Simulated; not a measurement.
# NaLaO2, PBE: a self-consistent calculation at fixed positions

Program: an electronic-structure code (development build), plane waves with its own PAW datasets. The cell is a known structure type with other elements put in, at an estimated volume. It was generated, and needn't be a real material.

## Input

Lengths are in Å, energies in eV and positions fractional. Keys for the starting density, mixing and convergence are left out.

```yaml
crystal:
  lattice:
    - [1.747019, 3.025922, 0.0]
    - [-1.747019, 3.025922, 0.0]
    - [-1.747019, 1.008637, 5.711031]
  atoms:
    - { symbol: Na, position: [0.5, 0.0, 0.5] }
    - { symbol: La, position: [0.0, 0.0, 0.0] }
    - { symbol: O, position: [0.264, 0.472, 0.792] }
    - { symbol: O, position: [0.736, 0.528, 0.208] }
kpoints:
  mp_grid: { grid: [6, 6, 3], shift: [0.0, 0.5, 0.5] }
magnetization:
  spin_polarized: false
scf:
  occupations: { method: fermi_dirac }
  lower_state_search: "off"
hamiltonian:
  pseudopotentials: { kind: paw }
  xc: pbe
basis:
  ecutwfc: 420
```

## Result

- Free energy: -8876.5220 eV per cell, -2219.1305 eV per atom (its zero depends on the PAW datasets)
- Energy extrapolated to zero smearing: -8876.5220 eV per cell
- Valence electrons: 32
- k-points at the start of the run: 33
- Spin: not polarised

Electrons near each atom are the smooth valence density's integral over a sphere (radii in Å: Na 1.40, La 1.40, O 0.95). The spheres may overlap, only waves up to 11 Å⁻¹ are summed, and the values aren't ionic charges.

| Atom | Electrons |
|---|---|
| Na 1 | 8.28 |
| La 2 | 8.54 |
| O 3 | 5.70 |
| O 4 | 5.70 |

Long-wave Fourier components of the smooth valence density, as its integral over the cell times exp(-iG·r), in electrons:

| h k l | d, Å | Re | Im |
|---|---|---|---|
| 0 0 1 | 5.711 | 3.00 | 0.00 |
| 1 0 0 | 2.980 | -3.39 | 0.00 |
| 0 1 1 | 2.980 | -3.39 | 0.00 |
| 1 1 0 | 2.980 | -3.39 | 0.00 |
| 0 0 2 | 2.856 | 2.66 | 0.00 |
| 1 0 -1 | 2.853 | 1.57 | 0.00 |
| 0 1 0 | 2.853 | 1.57 | 0.00 |
| 1 1 1 | 2.853 | 1.57 | 0.00 |
| 1 0 1 | 2.471 | 16.3 | 0.00 |
| 0 1 2 | 2.471 | 16.3 | 0.00 |
| 1 1 -1 | 2.471 | 16.3 | 0.00 |
| 1 0 -2 | 2.268 | -6.62 | 0.00 |
| 0 1 -1 | 2.268 | -6.62 | 0.00 |
| 1 1 2 | 2.268 | -6.62 | 0.00 |

This state isn't known to be the ground state.
